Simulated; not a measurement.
# Si4Co2La2, r2SCAN with spin-orbit coupling: a self-consistent calculation at fixed positions

Program: an electronic-structure code (development build), plane waves with its own PAW datasets. The cell is a known structure type with other elements put in, at an estimated volume. It was generated, and needn't be a real material.

## Input

Lengths are in Å, energies in eV and positions fractional. Keys for the starting density, mixing and convergence are left out.

```yaml
crystal:
  lattice:
    - [4.079438, 0.0, 0.0]
    - [2.039719, -8.24494, 0.0]
    - [0.0, 0.0, -4.016662]
  atoms:
    - { symbol: Si, position: [0.7502, 0.4996, 0.75] }
    - { symbol: Si, position: [0.2498, 0.5004, 0.25] }
    - { symbol: Co, position: [0.3246, 0.3508, 0.75] }
    - { symbol: Co, position: [0.6754, 0.6492, 0.25] }
    - { symbol: La, position: [0.1054, 0.7892, 0.75] }
    - { symbol: La, position: [0.8946, 0.2108, 0.25] }
    - { symbol: Si, position: [0.4478, 0.1044, 0.75] }
    - { symbol: Si, position: [0.5522, 0.8956, 0.25] }
kpoints:
  mp_grid: { grid: [5, 3, 5], shift: [0.5, 0.0, 0.0] }
magnetization:
  noncollinear: true
  spin_orbit: true
scf:
  occupations: { method: gaussian, width: 0.0293 }
hamiltonian:
  pseudopotentials: { kind: paw_fr }
  xc: r2scan
basis:
  ecutwfc: 500
```

## Result

- Free energy: -25321.6766 eV per cell, -3165.2096 eV per atom (its zero depends on the PAW datasets)
- Energy extrapolated to zero smearing: -25321.6758 eV per cell
- Valence electrons: 72
- k-points at the start of the run: 24
- Spin: spinor wavefunctions, with every site's spin moment under 0.01 μB

Electrons near each atom are the smooth valence density's integral over a sphere (radii in Å: Si 1.40, Co 1.39, La 1.40). The spheres may overlap, only waves up to 11 Å⁻¹ are summed, and the values aren't ionic charges.

| Atom | Electrons |
|---|---|
| Si 1 | 3.60 |
| Si 2 | 3.60 |
| Co 3 | 17.40 |
| Co 4 | 17.40 |
| La 5 | 8.35 |
| La 6 | 8.35 |
| Si 7 | 3.82 |
| Si 8 | 3.82 |

Long-wave Fourier components of the smooth valence density, as its integral over the cell times exp(-iG·r), in electrons:

| h k l | d, Å | Re | Im |
|---|---|---|---|
| 0 1 0 | 8.245 | -16.1 | 0.00 |
| 0 2 0 | 4.122 | -14.6 | 0.00 |
| 1 0 0 | 3.960 | -7.23 | 0.00 |
| 1 1 0 | 3.960 | -7.23 | 0.00 |
| 0 1 1 | 3.611 | 14.1 | 0.00 |
| 0 1 -1 | 3.611 | -14.1 | 0.00 |
| 1 2 0 | 3.276 | 20.9 | 0.00 |
| 1 -1 0 | 3.276 | 20.9 | 0.00 |
| 0 2 1 | 2.877 | -25.2 | 0.00 |
| 0 2 -1 | 2.877 | 25.2 | 0.00 |
| 1 0 1 | 2.820 | 25.0 | 0.00 |
| 1 0 -1 | 2.820 | -25.0 | 0.00 |
| 1 1 1 | 2.820 | -25.0 | 0.00 |
| 1 1 -1 | 2.820 | 25.0 | 0.00 |

This state isn't known to be the ground state.
